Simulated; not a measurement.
# B2Zr5N6, PBE: a self-consistent calculation at fixed positions

Program: an electronic-structure code (development build), plane waves with its own PAW datasets. The cell is a known structure type with other elements put in, then strained and with its atoms displaced. It was generated, and needn't be a real material.

## Input

Lengths are in Å, energies in eV and positions fractional. Keys for the starting density, mixing and convergence are left out.

```yaml
crystal:
  lattice:
    - [-0.023354, 3.246638, 0.027915]
    - [5.490395, -1.663225, -0.064455]
    - [2.255401, -0.082118, -7.547293]
  atoms:
    - { symbol: B, position: [0.944282, 0.889973, 0.585144] }
    - { symbol: B, position: [0.06601, 0.11198, 0.414499] }
    - { symbol: Zr, position: [0.378479, 0.755427, 0.377651] }
    - { symbol: Zr, position: [0.628249, 0.251134, 0.620102] }
    - { symbol: Zr, position: [0.312333, 0.628685, 0.806679] }
    - { symbol: Zr, position: [0.678451, 0.379897, 0.185381] }
    - { symbol: "N", position: [0.02505, 0.054686, 0.262283] }
    - { symbol: "N", position: [0.986715, 0.949425, 0.739113] }
    - { symbol: "N", position: [0.348831, 0.687989, 0.072855] }
    - { symbol: "N", position: [0.66049, 0.312973, 0.91615] }
    - { symbol: Zr, position: [0.000316, 0.004575, 0.998588] }
    - { symbol: "N", position: [0.179706, 0.345909, 0.413563] }
    - { symbol: "N", position: [0.822465, 0.655132, 0.590627] }
kpoints:
  mp_grid: { grid: [6, 4, 3], shift: [0.5, 0.5, 0.0] }
magnetization:
  spin_polarized: false
scf:
  occupations: { method: cold, width: 0.0558 }
  lower_state_search: "off"
hamiltonian:
  pseudopotentials: { kind: paw }
  xc: pbe
basis:
  ecutwfc: 420
```

## Result

- Free energy: -23548.8270 eV per cell, -1811.4482 eV per atom (its zero depends on the PAW datasets)
- Energy extrapolated to zero smearing: -23548.8269 eV per cell
- Valence electrons: 96
- k-points at the start of the run: 36
- Spin: not polarised

Electrons near each atom are the smooth valence density's integral over a sphere (radii in Å: B 1.15, Zr 1.40, N 1.02). The spheres may overlap, only waves up to 11 Å⁻¹ are summed, and the values aren't ionic charges.

| Atom | Electrons |
|---|---|
| B 1 | 5.57 |
| B 2 | 5.60 |
| Zr 3 | 10.39 |
| Zr 4 | 10.43 |
| Zr 5 | 10.38 |
| Zr 6 | 10.32 |
| N 7 | 5.39 |
| N 8 | 5.38 |
| N 9 | 4.92 |
| N 10 | 4.92 |
| Zr 11 | 10.34 |
| N 12 | 5.46 |
| N 13 | 5.48 |

Long-wave Fourier components of the smooth valence density, as its integral over the cell times exp(-iG·r), in electrons:

| h k l | d, Å | Re | Im |
|---|---|---|---|
| 0 0 1 | 7.525 | -1.82 | 0.58 |
| 0 1 0 | 5.235 | -0.12 | -0.02 |
| 0 1 1 | 5.052 | -1.89 | -0.21 |
| 0 1 -1 | 3.803 | 4.54 | 0.01 |
| 0 0 2 | 3.763 | -0.72 | -0.11 |
| 0 1 2 | 3.600 | -2.16 | 0.33 |
| 1 -1 0 | 3.108 | 2.49 | -0.23 |
| 1 0 0 | 3.093 | 1.43 | -0.24 |
| 1 -1 -1 | 2.984 | -1.85 | 0.82 |
| 1 0 1 | 2.934 | -1.69 | 0.69 |
| 1 0 -1 | 2.792 | 4.12 | -0.32 |
| 1 -1 1 | 2.773 | 4.11 | -0.61 |
| 0 2 1 | 2.735 | 15.9 | -0.96 |
| 0 1 -2 | 2.701 | 7.25 | -1.09 |

This state isn't known to be the ground state.
